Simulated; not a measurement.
# TlCs2F6Bi, a composed functional: a self-consistent calculation at fixed positions

Program: an electronic-structure code (development build), plane waves with its own PAW datasets. The cell is a slab in vacuum. It was generated, and needn't be a real material.

## Input

Lengths are in Å, energies in eV and positions fractional. Keys for the starting density, mixing and convergence are left out.

```yaml
crystal:
  lattice:
    - [7.153781, 0.0, 0.0]
    - [3.520724, -6.012109, 0.0]
    - [0.0, 0.0, 17.011685]
  atoms:
    - { symbol: Tl, position: [0.60281, 0.646584, 0.124524] }
    - { symbol: Cs, position: [0.261509, 0.326599, 0.039528] }
    - { symbol: Cs, position: [0.978526, 0.940491, 0.201909] }
    - { symbol: F, position: [0.801791, 0.270563, 0.037979] }
    - { symbol: F, position: [0.451961, 0.4198, 0.223195] }
    - { symbol: F, position: [0.487329, 0.952924, 0.225215] }
    - { symbol: F, position: [0.819941, 0.790593, 0.043547] }
    - { symbol: F, position: [0.298393, 0.811775, 0.045142] }
    - { symbol: F, position: [0.999288, 0.433361, 0.218809] }
    - { symbol: Bi, position: [0.339711, 0.287485, 0.293954] }
kpoints:
  mp_grid: { grid: [3, 3, 1], shift: [0.0, 0.0, 0.0] }
magnetization:
  spin_polarized: false
scf:
  occupations: { method: cold, width: 0.1101 }
  lower_state_search: "off"
hamiltonian:
  pseudopotentials: { kind: paw }
  xc:
    exchange: { pbe: { weight: 1.0, kappa: 1.119, mu: 0.1726 } }
    correlation: { pbe: { weight: 1.0, beta: 0.0842 } }
basis:
  ecutwfc: 420
```

## Result

- Free energy: -39735.2872 eV per cell, -3973.5287 eV per atom (its zero depends on the PAW datasets)
- Energy extrapolated to zero smearing: -39735.2872 eV per cell
- Valence electrons: 88
- k-points at the start of the run: 5
- Spin: not polarised

Electrons near each atom are the smooth valence density's integral over a sphere (radii in Å: Tl 1.40, Cs 1.40, F 0.96, Bi 1.40). The spheres may overlap, only waves up to 11 Å⁻¹ are summed, and the values aren't ionic charges.

| Atom | Electrons |
|---|---|
| Tl 1 | 11.07 |
| Cs 2 | 6.68 |
| Cs 3 | 6.68 |
| F 4 | 6.56 |
| F 5 | 6.73 |
| F 6 | 6.60 |
| F 7 | 6.58 |
| F 8 | 6.60 |
| F 9 | 6.57 |
| Bi 10 | 12.81 |

Long-wave Fourier components of the smooth valence density, as its integral over the cell times exp(-iG·r), in electrons:

| h k l | d, Å | Re | Im |
|---|---|---|---|
| 0 0 1 | 17.012 | 40.2 | -59.2 |
| 0 0 2 | 8.506 | -12.2 | -30.3 |
| 1 0 0 | 6.173 | -12.3 | -5.66 |
| 1 1 0 | 6.123 | -10.0 | 1.18 |
| 0 1 0 | 6.012 | -8.42 | -4.43 |
| 1 0 1 | 5.803 | -7.60 | 18.7 |
| 1 0 -1 | 5.803 | 6.48 | -4.65 |
| 1 1 1 | 5.761 | 6.74 | 1.63 |
| 1 1 -1 | 5.761 | -0.06 | -18.9 |
| 0 0 3 | 5.671 | 5.49 | 3.15 |
| 0 1 1 | 5.668 | -9.01 | 16.2 |
| 0 1 -1 | 5.668 | 3.70 | 2.62 |
| 1 0 2 | 4.996 | 19.1 | 12.0 |
| 1 0 -2 | 4.996 | -1.83 | 8.30 |

This state isn't known to be the ground state.
